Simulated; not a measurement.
# CH3, RPBE: a self-consistent calculation at fixed positions

Program: an electronic-structure code (development build), plane waves with its own PAW datasets. The system is an isolated atom, molecule or cluster in a periodic box.

## Input

Lengths are in Å, energies in eV and positions fractional. Keys for the starting density, mixing and convergence are left out.

```yaml
crystal:
  lattice:
    - [9.091775, 0.0, 0.0]
    - [0.0, 9.326547, 0.0]
    - [0.0, 0.0, 9.39614]
  atoms:
    - { symbol: C, position: [0.472368413, 0.518813045, 0.506398574], spin: -0.21 }
    - { symbol: H, position: [0.557461516, 0.516040384, 0.582871777] }
    - { symbol: H, position: [0.442538484, 0.417709089, 0.464480405] }
    - { symbol: H, position: [0.519871048, 0.582290911, 0.417128223] }
kpoints:
  mp_grid: { grid: [1, 1, 1], shift: [0.0, 0.0, 0.0] }
magnetization:
  spin_polarized: true
scf:
  occupations: { method: fermi_dirac }
hamiltonian:
  pseudopotentials: { kind: paw }
  xc: rpbe
basis:
  ecutwfc: 420
```

## Result

- Free energy: -298.8180 eV per cell, -74.7045 eV per atom (its zero depends on the PAW datasets)
- Energy extrapolated to zero smearing: -298.8180 eV per cell
- Valence electrons: 7
- k-points at the start of the run: 1
- Spin: collinear
- Total spin moment of the cell: about -1.0 μB

Electrons near each atom are the smooth valence density's integral over a sphere (radii in Å: C 1.06, H 0.66). The spheres may overlap, only waves up to 11 Å⁻¹ are summed, and the values aren't ionic charges. The spin moments are the program's own, from other spheres that don't overlap.

| Atom | Electrons | Spin moment, μB |
|---|---|---|
| C 1 | 4.23 | -0.17 |
| H 2 | 0.92 | 0.00 |
| H 3 | 0.91 | 0.00 |
| H 4 | 0.85 | 0.00 |

Long-wave Fourier components of the smooth valence density, as its integral over the cell times exp(-iG·r), in electrons:

| h k l | d, Å | Re | Im |
|---|---|---|---|
| 0 0 1 | 9.396 | -6.37 | -0.03 |
| 0 1 0 | 9.326 | -6.36 | 0.57 |
| 1 0 0 | 9.092 | -6.42 | -0.59 |
| 0 1 1 | 6.619 | 5.86 | -0.52 |
| 0 1 -1 | 6.619 | 5.74 | -0.45 |
| 1 0 1 | 6.534 | 5.72 | 0.64 |
| 1 0 -1 | 6.534 | 5.98 | 0.54 |
| 1 1 0 | 6.510 | 5.70 | -0.02 |
| 1 -1 0 | 6.510 | 5.98 | 1.06 |
| 1 1 1 | 5.351 | -5.15 | -0.01 |
| 1 1 -1 | 5.351 | -5.26 | -0.12 |
| 1 -1 1 | 5.351 | -5.27 | -1.00 |
| 1 -1 -1 | 5.351 | -5.64 | -0.96 |
| 0 0 2 | 4.698 | 4.81 | 0.07 |

This state isn't known to be the ground state.
